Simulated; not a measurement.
# Yb2P2Se2, r2SCAN: a self-consistent calculation at fixed positions

Program: an electronic-structure code (development build), plane waves with its own PAW datasets. The cell is a known structure type with other elements put in, then strained and with its atoms displaced. It was generated, and needn't be a real material.

## Input

Lengths are in Å, energies in eV and positions fractional. Keys for the starting density, mixing and convergence are left out.

```yaml
crystal:
  lattice:
    - [0.161761, 0.022583, 5.158605]
    - [3.565767, 0.124672, 0.116162]
    - [1.924015, 6.590952, -2.492342]
  atoms:
    - { symbol: Yb, position: [0.628977, 0.883102, 0.243923] }
    - { symbol: Yb, position: [0.377833, 0.103086, 0.768338] }
    - { symbol: P, position: [0.209699, 0.516248, 0.994777] }
    - { symbol: P, position: [0.784699, 0.485773, 0.010453] }
    - { symbol: Se, position: [0.223352, 0.775703, 0.435832] }
    - { symbol: Se, position: [0.774379, 0.207859, 0.571876] }
kpoints:
  mp_grid: { grid: [4, 5, 3], shift: [0.0, 0.5, 0.0] }
magnetization:
  spin_polarized: false
scf:
  occupations: { method: fermi_dirac }
  lower_state_search: "off"
hamiltonian:
  pseudopotentials: { kind: paw }
  xc: r2scan
basis:
  ecutwfc: 500
```

## Result

- Free energy: -40091.3765 eV per cell, -6681.8961 eV per atom (its zero depends on the PAW datasets)
- Energy extrapolated to zero smearing: -40091.2288 eV per cell
- Valence electrons: 90
- k-points at the start of the run: 31
- Spin: not polarised

Electrons near each atom are the smooth valence density's integral over a sphere (radii in Å: Yb 1.40, P 1.39, Se 1.40). The spheres may overlap, only waves up to 11 Å⁻¹ are summed, and the values aren't ionic charges.

| Atom | Electrons |
|---|---|
| Yb 1 | 22.19 |
| Yb 2 | 22.20 |
| P 3 | 4.60 |
| P 4 | 4.63 |
| Se 5 | 15.05 |
| Se 6 | 15.06 |

Long-wave Fourier components of the smooth valence density, as its integral over the cell times exp(-iG·r), in electrons:

| h k l | d, Å | Re | Im |
|---|---|---|---|
| 0 0 1 | 6.528 | -15.2 | 0.38 |
| 1 0 0 | 4.800 | -22.5 | 0.67 |
| 1 0 -1 | 4.782 | -22.3 | -0.25 |
| 0 1 1 | 3.490 | 25.1 | 0.36 |
| 0 1 0 | 3.371 | 27.5 | 1.46 |
| 1 0 1 | 3.333 | 11.0 | -1.14 |
| 1 0 -2 | 3.315 | 6.06 | 0.34 |
| 0 0 2 | 3.264 | -14.7 | 1.76 |
| 1 1 0 | 3.016 | -11.4 | 0.55 |
| 0 1 2 | 2.850 | -36.8 | 0.80 |
| 1 -1 -1 | 2.842 | -11.4 | 0.37 |
| 1 1 1 | 2.804 | -19.2 | -0.69 |
| 1 1 -1 | 2.676 | -23.2 | -1.81 |
| 0 1 -1 | 2.665 | -31.8 | -2.35 |

This state isn't known to be the ground state.
